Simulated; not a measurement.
# Se6Bi6B2, a composed functional: a self-consistent calculation at fixed positions

Program: an electronic-structure code (development build), plane waves with its own PAW datasets. The cell is a known structure type with other elements put in, then strained and with its atoms displaced. It was generated, and needn't be a real material.

## Input

Lengths are in Å, energies in eV and positions fractional. Keys for the starting density, mixing and convergence are left out.

```yaml
crystal:
  lattice:
    - [5.579767, -0.027134, -0.018845]
    - [-0.048342, 9.852781, -0.043848]
    - [-0.992619, -0.025225, 6.659286]
  atoms:
    - { symbol: Se, position: [0.661881, 0.241464, 0.438123] }
    - { symbol: Se, position: [0.320128, 0.745988, 0.559886] }
    - { symbol: Bi, position: [0.751471, 0.550447, 0.333046] }
    - { symbol: Bi, position: [0.271331, 0.048218, 0.669363] }
    - { symbol: Bi, position: [0.257266, 0.448874, 0.668719] }
    - { symbol: Bi, position: [0.735761, 0.947784, 0.331974] }
    - { symbol: B, position: [0.405454, 0.236194, 0.253548] }
    - { symbol: B, position: [0.609114, 0.754555, 0.7496] }
    - { symbol: Se, position: [0.251872, 0.087575, 0.173005] }
    - { symbol: Se, position: [0.742235, 0.591998, 0.828607] }
    - { symbol: Se, position: [0.7456, 0.914864, 0.841243] }
    - { symbol: Se, position: [0.244487, 0.406633, 0.168498] }
    - { symbol: Bi, position: [0.826217, 0.251693, 0.966462] }
    - { symbol: Bi, position: [0.179233, 0.748092, 0.035861] }
kpoints:
  mp_grid: { grid: [3, 2, 3], shift: [0.0, 0.0, 0.5] }
magnetization:
  spin_polarized: false
scf:
  occupations: { method: fermi_dirac }
  lower_state_search: "off"
hamiltonian:
  pseudopotentials: { kind: paw }
  xc: { exchange: r2scan, correlation: pbesol }
basis:
  ecutwfc: 500
```

## Result

- Free energy: -107768.7166 eV per cell, -7697.7655 eV per atom (its zero depends on the PAW datasets)
- Energy extrapolated to zero smearing: -107768.5738 eV per cell
- Valence electrons: 192
- k-points at the start of the run: 10
- Spin: not polarised

Electrons near each atom are the smooth valence density's integral over a sphere (radii in Å: Se 1.40, Bi 1.40, B 1.15). The spheres may overlap, only waves up to 11 Å⁻¹ are summed, and the values aren't ionic charges.

| Atom | Electrons |
|---|---|
| Se 1 | 15.38 |
| Se 2 | 15.21 |
| Bi 3 | 12.62 |
| Bi 4 | 12.62 |
| Bi 5 | 12.62 |
| Bi 6 | 12.63 |
| B 7 | 3.77 |
| B 8 | 3.54 |
| Se 9 | 15.41 |
| Se 10 | 15.29 |
| Se 11 | 15.30 |
| Se 12 | 15.15 |
| Bi 13 | 12.64 |
| Bi 14 | 12.63 |

Long-wave Fourier components of the smooth valence density, as its integral over the cell times exp(-iG·r), in electrons:

| h k l | d, Å | Re | Im |
|---|---|---|---|
| 0 1 0 | 9.852 | 1.11 | -0.01 |
| 0 0 1 | 6.656 | 1.43 | -0.78 |
| 0 1 -1 | 5.538 | 23.3 | 1.11 |
| 1 0 0 | 5.516 | -10.2 | -0.72 |
| 0 1 1 | 5.492 | -22.7 | -1.03 |
| 0 2 0 | 4.926 | 5.87 | -2.00 |
| 1 -1 0 | 4.836 | -1.36 | 0.14 |
| 1 1 0 | 4.790 | -4.33 | 1.55 |
| 1 0 -1 | 4.602 | 28.6 | 2.58 |
| 1 -1 -1 | 4.174 | 20.4 | 1.75 |
| 1 1 -1 | 4.165 | -18.3 | -3.18 |
| 0 2 -1 | 3.977 | -1.46 | 1.80 |
| 1 0 1 | 3.963 | 13.8 | -0.13 |
| 0 2 1 | 3.943 | -1.08 | 3.38 |

This state isn't known to be the ground state.
